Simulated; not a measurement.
# F9K3Mn3, r2SCAN: a self-consistent calculation at fixed positions

Program: an electronic-structure code (development build), plane waves with its own PAW datasets. The cell is a slab in vacuum. It was generated, and needn't be a real material.

## Input

Lengths are in Å, energies in eV and positions fractional. Keys for the starting density, mixing and convergence are left out.

```yaml
crystal:
  lattice:
    - [4.280074, 0.0, 0.0]
    - [0.014382, 4.299468, 0.0]
    - [0.0, 0.0, 27.7225767]
  atoms:
    - { symbol: F, position: [0.489028, 0.985289, 0.31417568] }
    - { symbol: F, position: [0.502969, 0.950364, 0.46079143] }
    - { symbol: F, position: [0.515191, 0.029749, 0.61326855] }
    - { symbol: F, position: [0.989244, 0.47164, 0.30660931] }
    - { symbol: F, position: [0.048481, 0.501293, 0.46421389] }
    - { symbol: F, position: [0.955795, 0.524359, 0.62084114] }
    - { symbol: F, position: [0.989325, 0.98088, 0.38789537] }
    - { symbol: F, position: [0.945892, 0.980922, 0.54414323] }
    - { symbol: F, position: [0.992713, 0.994811, 0.6933907] }
    - { symbol: K, position: [0.491918, 0.513608, 0.3856004] }
    - { symbol: K, position: [0.513813, 0.481469, 0.54268878] }
    - { symbol: K, position: [0.471298, 0.473713, 0.68891804] }
    - { symbol: Mn, position: [0.983478, 0.991272, 0.31040493] }
    - { symbol: Mn, position: [0.990963, 0.030452, 0.46301799] }
    - { symbol: Mn, position: [0.987014, 0.981032, 0.61950308] }
kpoints:
  mp_grid: { grid: [4, 4, 1], shift: [0.5, 0.5, 0.0] }
magnetization:
  spin_polarized: false
scf:
  occupations: { method: fermi_dirac }
  lower_state_search: "off"
hamiltonian:
  pseudopotentials: { kind: paw }
  xc: r2scan
efield:
  axis: 3
  dipole_correction: true
basis:
  ecutwfc: 500
```

## Result

- Free energy: -23631.8583 eV per cell, -1575.4572 eV per atom (its zero depends on the PAW datasets)
- Energy extrapolated to zero smearing: -23631.5271 eV per cell
- Valence electrons: 135
- k-points at the start of the run: 8
- Spin: not polarised

Electrons near each atom are the smooth valence density's integral over a sphere (radii in Å: F 0.96, K 1.40, Mn 1.40). The spheres may overlap, only waves up to 11 Å⁻¹ are summed, and the values aren't ionic charges.

| Atom | Electrons |
|---|---|
| F 1 | 6.69 |
| F 2 | 6.70 |
| F 3 | 6.71 |
| F 4 | 6.69 |
| F 5 | 6.70 |
| F 6 | 6.72 |
| F 7 | 6.70 |
| F 8 | 6.70 |
| F 9 | 6.70 |
| K 10 | 7.81 |
| K 11 | 7.81 |
| K 12 | 7.80 |
| Mn 13 | 13.95 |
| Mn 14 | 14.04 |
| Mn 15 | 14.32 |

Long-wave Fourier components of the smooth valence density, as its integral over the cell times exp(-iG·r), in electrons:

| h k l | d, Å | Re | Im |
|---|---|---|---|
| 0 0 1 | 27.723 | -93.2 | -5.30 |
| 0 0 2 | 13.861 | 11.3 | 0.85 |
| 0 0 3 | 9.241 | 32.6 | 7.34 |
| 0 0 4 | 6.931 | -15.2 | -3.96 |
| 0 0 5 | 5.545 | -16.7 | -14.7 |
| 0 0 6 | 4.620 | 15.8 | 32.8 |
| 0 1 0 | 4.300 | 35.4 | 1.51 |
| 1 0 0 | 4.280 | 35.0 | 5.39 |
| 0 1 1 | 4.249 | -23.7 | -6.83 |
| 0 1 -1 | 4.249 | -25.3 | 4.19 |
| 1 0 1 | 4.230 | -24.6 | -9.26 |
| 1 0 -1 | 4.230 | -22.1 | 1.01 |
| 0 1 2 | 4.106 | 2.33 | 2.73 |
| 0 1 -2 | 4.106 | 3.66 | -1.82 |

This state isn't known to be the ground state.
